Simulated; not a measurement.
# F10As2, PBEsol: a self-consistent calculation at fixed positions

Program: an electronic-structure code (development build), plane waves with its own PAW datasets. The cell matches entry 1540289 of the Crystallography Open Database, at 0.962 times its volume per atom.

## Input

Lengths are in Å, energies in eV and positions fractional. Keys for the starting density, mixing and convergence are left out.

```yaml
crystal:
  lattice:
    - [5.69780223, 0.0, 0.0]
    - [-2.84890111, 4.9344389, 0.0]
    - [0.0, 0.0, 6.33264659]
  atoms:
    - { symbol: F, position: [0.3333, 0.6667, 0.9853] }
    - { symbol: F, position: [0.6666, 0.3333, 0.4853] }
    - { symbol: F, position: [0.3333, 0.6667, 0.5147] }
    - { symbol: F, position: [0.6667, 0.3334, 0.0147] }
    - { symbol: F, position: [0.1681, 0.3362, 0.25] }
    - { symbol: F, position: [0.8319, 0.1681, 0.75] }
    - { symbol: F, position: [0.6638, 0.8319, 0.25] }
    - { symbol: F, position: [0.8319, 0.6638, 0.75] }
    - { symbol: F, position: [0.1681, 0.8319, 0.25] }
    - { symbol: F, position: [0.3362, 0.1681, 0.75] }
    - { symbol: As, position: [0.3333, 0.6667, 0.25] }
    - { symbol: As, position: [0.6666, 0.3333, 0.75] }
kpoints:
  mp_grid: { grid: [4, 4, 3], shift: [0.0, 0.0, 0.0] }
magnetization:
  spin_polarized: false
scf:
  occupations: { method: fermi_dirac }
hamiltonian:
  pseudopotentials: { kind: paw }
  xc: pbesol
basis:
  ecutwfc: 420
```

## Result

- Free energy: -17626.7433 eV per cell, -1468.8953 eV per atom (its zero depends on the PAW datasets)
- Energy extrapolated to zero smearing: -17626.7433 eV per cell
- Valence electrons: 100
- k-points at the start of the run: 26
- Spin: not polarised

Electrons near each atom are the smooth valence density's integral over a sphere (radii in Å: F 0.96, As 1.40). The spheres may overlap, only waves up to 11 Å⁻¹ are summed, and the values aren't ionic charges.

| Atom | Electrons |
|---|---|
| F 1 | 6.79 |
| F 2 | 6.79 |
| F 3 | 6.79 |
| F 4 | 6.79 |
| F 5 | 6.81 |
| F 6 | 6.81 |
| F 7 | 6.81 |
| F 8 | 6.81 |
| F 9 | 6.81 |
| F 10 | 6.81 |
| As 11 | 18.56 |
| As 12 | 18.56 |

Long-wave Fourier components of the smooth valence density, as its integral over the cell times exp(-iG·r), in electrons:

| h k l | d, Å | Re | Im |
|---|---|---|---|
| 1 0 0 | 4.934 | -19.0 | -0.01 |
| 1 -1 0 | 4.934 | -19.0 | -0.01 |
| 0 1 0 | 4.934 | -19.0 | 0.00 |
| 1 0 1 | 3.892 | -28.0 | 0.00 |
| 1 0 -1 | 3.892 | 28.0 | 0.01 |
| 1 -1 1 | 3.892 | 28.0 | 0.01 |
| 1 -1 -1 | 3.892 | -28.0 | -0.01 |
| 0 1 1 | 3.892 | 28.0 | 0.00 |
| 0 1 -1 | 3.892 | -28.0 | 0.00 |
| 0 0 2 | 3.166 | -31.2 | 0.00 |
| 2 -1 0 | 2.849 | 29.4 | 0.02 |
| 1 1 0 | 2.849 | 29.4 | 0.01 |
| 1 -2 0 | 2.849 | 29.4 | 0.02 |
| 1 0 2 | 2.665 | -5.64 | 0.00 |

This state isn't known to be the ground state.
